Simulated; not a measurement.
# TmCu, a composed functional: a self-consistent calculation at fixed positions

Program: an electronic-structure code (development build), plane waves with its own PAW datasets. The cell is a crystal's, with a point defect. It was generated, and needn't be a real material.

## Input

Lengths are in Å, energies in eV and positions fractional. Keys for the starting density, mixing and convergence are left out.

```yaml
crystal:
  lattice:
    - [3.243376, 0.012565, 0.016212]
    - [0.012565, 3.233229, -0.044999]
    - [0.016212, -0.044999, 3.198123]
  atoms:
    - { symbol: Tm, position: [0.506918, 0.498429, 0.499901] }
    - { symbol: Cu, position: [0.00495, 0.993642, 0.996084] }
kpoints:
  mp_grid: { grid: [6, 6, 6], shift: [0.0, 0.5, 0.0] }
magnetization:
  spin_polarized: false
scf:
  occupations: { method: fermi_dirac }
  lower_state_search: "off"
hamiltonian:
  pseudopotentials: { kind: paw }
  xc:
    exchange: { pbe: { weight: 1.0, kappa: 1.094, mu: 0.2043 } }
    correlation: lda
basis:
  ecutwfc: 420
```

## Result

- Free energy: -19630.1821 eV per cell, -9815.0910 eV per atom (its zero depends on the PAW datasets)
- Energy extrapolated to zero smearing: -19630.0299 eV per cell
- Valence electrons: 42
- k-points at the start of the run: 108
- Spin: not polarised

Electrons near each atom are the smooth valence density's integral over a sphere (radii in Å: Tm 1.40, Cu 1.40). The spheres may overlap, only waves up to 11 Å⁻¹ are summed, and the values aren't ionic charges.

| Atom | Electrons |
|---|---|
| Tm 1 | 21.18 |
| Cu 2 | 18.77 |

Long-wave Fourier components of the smooth valence density, as its integral over the cell times exp(-iG·r), in electrons:

| h k l | d, Å | Re | Im |
|---|---|---|---|
| 1 0 0 | 3.243 | -1.38 | 0.25 |
| 0 1 0 | 3.232 | -1.39 | 0.44 |
| 0 0 1 | 3.197 | -1.35 | 0.36 |
| 0 1 -1 | 2.305 | 25.8 | 0.32 |
| 1 1 0 | 2.299 | 25.8 | -0.33 |
| 1 0 1 | 2.288 | 25.7 | -0.64 |
| 1 -1 0 | 2.280 | 25.5 | -1.59 |
| 1 0 -1 | 2.265 | 25.4 | -1.27 |
| 0 1 1 | 2.242 | 25.3 | 0.93 |
| 1 -1 1 | 1.881 | -0.25 | 0.08 |
| 1 1 -1 | 1.878 | -0.24 | 0.21 |
| 1 1 1 | 1.855 | -0.22 | 0.71 |
| 1 -1 -1 | 1.833 | -0.22 | -0.43 |
| 2 0 0 | 1.622 | 18.4 | -1.37 |

This state isn't known to be the ground state.
